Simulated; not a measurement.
# SnHgK2Se4, a composed functional: a self-consistent calculation at fixed positions

Program: an electronic-structure code (development build), plane waves with its own PAW datasets. The cell is strained, with displaced atoms. It was generated, and needn't be a real material.

## Input

Lengths are in Å, energies in eV and positions fractional. Keys for the starting density, mixing and convergence are left out.

```yaml
crystal:
  lattice:
    - [-4.052313, 4.055698, 3.492533]
    - [4.054922, -4.057339, 3.497467]
    - [4.050902, 4.055928, -3.494438]
  atoms:
    - { symbol: Sn, position: [0.508815, 0.51256, 0.004212] }
    - { symbol: Hg, position: [0.984088, 0.988513, 0.977769] }
    - { symbol: K, position: [0.45388, 0.982873, 0.477171] }
    - { symbol: K, position: [0.023273, 0.479045, 0.501484] }
    - { symbol: Se, position: [0.549895, 0.579974, 0.677837] }
    - { symbol: Se, position: [0.413007, 0.062754, 0.93528] }
    - { symbol: Se, position: [0.907833, 0.905394, 0.338502] }
    - { symbol: Se, position: [0.084708, 0.438208, 0.004113] }
kpoints:
  mp_grid: { grid: [2, 2, 2], shift: [0, 0, 0] }
magnetization:
  spin_polarized: false
scf:
  occupations: { method: fermi_dirac, width: 0.0165 }
hamiltonian:
  pseudopotentials: { kind: paw }
  xc:
    exchange: hjs_pbesol
    correlation: pbesol
    exx: { coeff: 0.335, omega: 0.213 }
basis:
  ecutwfc: 420
```

## Result

The hybrid ran on the mesh above. Its free energy and density were then corrected to a 4×4×3 mesh, by adding the change that a PBEsol run showed between the two meshes.

- Free energy: -44535.1027 eV per cell, -5566.8878 eV per atom (its zero depends on the PAW datasets)
- Valence electrons: 116
- k-points at the start of the run: 8
- Spin: not polarised

Electrons near each atom are the smooth valence density's integral over a sphere (radii in Å: Sn 1.40, Hg 1.40, K 1.40, Se 1.40). The spheres may overlap, only waves up to 11 Å⁻¹ are summed, and the values aren't ionic charges.

| Atom | Electrons |
|---|---|
| Sn 1 | 12.29 |
| Hg 2 | 18.56 |
| K 3 | 7.85 |
| K 4 | 7.83 |
| Se 5 | 15.16 |
| Se 6 | 14.95 |
| Se 7 | 15.03 |
| Se 8 | 14.97 |

Long-wave Fourier components of the smooth valence density, as its integral over the cell times exp(-iG·r), in electrons:

| h k l | d, Å | Re | Im |
|---|---|---|---|
| 1 -1 0 | 5.735 | 25.9 | 3.73 |
| 0 0 1 | 5.733 | 27.8 | 7.11 |
| 0 1 -1 | 5.296 | 1.11 | -1.23 |
| 0 1 0 | 5.295 | 5.00 | 5.84 |
| 1 0 0 | 5.294 | 4.32 | -3.22 |
| 1 0 -1 | 5.292 | 1.01 | 8.93 |
| 1 -1 1 | 4.056 | 12.0 | 0.15 |
| 1 -1 -1 | 4.053 | 8.31 | -0.55 |
| 1 1 -1 | 3.495 | -12.7 | -0.16 |
| 1 -2 1 | 3.221 | 9.51 | -27.6 |
| 1 -2 0 | 3.220 | 5.07 | -39.9 |
| 0 1 -2 | 3.219 | 1.49 | -42.2 |
| 1 0 1 | 3.219 | 8.78 | -31.1 |
| 2 -1 0 | 3.219 | 2.34 | 36.8 |

This state isn't known to be the ground state.
